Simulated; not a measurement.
# O8Zn4Sr4, LDA: a self-consistent calculation at fixed positions

Program: an electronic-structure code (development build), plane waves with its own PAW datasets. The cell matches entry 1540012 of the Crystallography Open Database, at 1.037 times its volume per atom.

## Input

Lengths are in Å, energies in eV and positions fractional. Keys for the starting density, mixing and convergence are left out.

```yaml
crystal:
  lattice:
    - [3.391236, 0.0, 0.0]
    - [0.0, 5.911886, 0.0]
    - [0.0, 0.0, 11.509956]
  atoms:
    - { symbol: O, position: [0.25, 0.249, 0.461] }
    - { symbol: O, position: [0.75, 0.251, 0.961] }
    - { symbol: O, position: [0.75, 0.751, 0.539] }
    - { symbol: O, position: [0.25, 0.749, 0.039] }
    - { symbol: Zn, position: [0.25, 0.796, 0.631] }
    - { symbol: Zn, position: [0.75, 0.704, 0.131] }
    - { symbol: Zn, position: [0.75, 0.204, 0.369] }
    - { symbol: Zn, position: [0.25, 0.296, 0.869] }
    - { symbol: O, position: [0.25, 0.046, 0.745] }
    - { symbol: O, position: [0.75, 0.454, 0.245] }
    - { symbol: O, position: [0.75, 0.954, 0.255] }
    - { symbol: O, position: [0.25, 0.546, 0.755] }
    - { symbol: Sr, position: [0.25, 0.189, 0.131] }
    - { symbol: Sr, position: [0.75, 0.311, 0.631] }
    - { symbol: Sr, position: [0.75, 0.811, 0.869] }
    - { symbol: Sr, position: [0.25, 0.689, 0.369] }
kpoints:
  mp_grid: { grid: [5, 3, 2], shift: [0.5, 0.0, 0.5] }
magnetization:
  spin_polarized: false
scf:
  occupations: { method: cold, width: 0.0246 }
  lower_state_search: "off"
hamiltonian:
  pseudopotentials: { kind: paw }
  xc: lda
basis:
  ecutwfc: 420
```

## Result

- Free energy: -31218.7553 eV per cell, -1951.1722 eV per atom (its zero depends on the PAW datasets)
- Energy extrapolated to zero smearing: -31218.7553 eV per cell
- Valence electrons: 136
- k-points at the start of the run: 6
- Spin: not polarised

Electrons near each atom are the smooth valence density's integral over a sphere (radii in Å: O 0.95, Zn 1.40, Sr 1.40). The spheres may overlap, only waves up to 11 Å⁻¹ are summed, and the values aren't ionic charges.

| Atom | Electrons |
|---|---|
| O 1 | 5.58 |
| O 2 | 5.58 |
| O 3 | 5.58 |
| O 4 | 5.58 |
| Zn 5 | 11.71 |
| Zn 6 | 11.71 |
| Zn 7 | 11.71 |
| Zn 8 | 11.71 |
| O 9 | 5.63 |
| O 10 | 5.63 |
| O 11 | 5.63 |
| O 12 | 5.63 |
| Sr 13 | 8.09 |
| Sr 14 | 8.09 |
| Sr 15 | 8.09 |
| Sr 16 | 8.09 |

Long-wave Fourier components of the smooth valence density, as its integral over the cell times exp(-iG·r), in electrons:

| h k l | d, Å | Re | Im |
|---|---|---|---|
| 0 0 2 | 5.755 | -8.20 | 0.00 |
| 0 1 1 | 5.259 | -1.37 | 0.00 |
| 0 1 -1 | 5.259 | -1.37 | 0.00 |
| 0 1 2 | 4.124 | 23.0 | 0.00 |
| 0 1 -2 | 4.124 | -23.0 | 0.00 |
| 1 0 1 | 3.253 | 25.1 | 0.00 |
| 1 0 -1 | 3.253 | -25.1 | 0.00 |
| 0 1 3 | 3.218 | 3.41 | 0.00 |
| 0 1 -3 | 3.218 | 3.41 | 0.00 |
| 0 2 0 | 2.956 | -43.8 | 0.00 |
| 0 0 4 | 2.877 | -22.6 | 0.00 |
| 0 2 1 | 2.863 | -12.5 | 0.00 |
| 0 2 -1 | 2.863 | 12.5 | 0.00 |
| 1 1 1 | 2.850 | -15.2 | 0.00 |

This state isn't known to be the ground state.
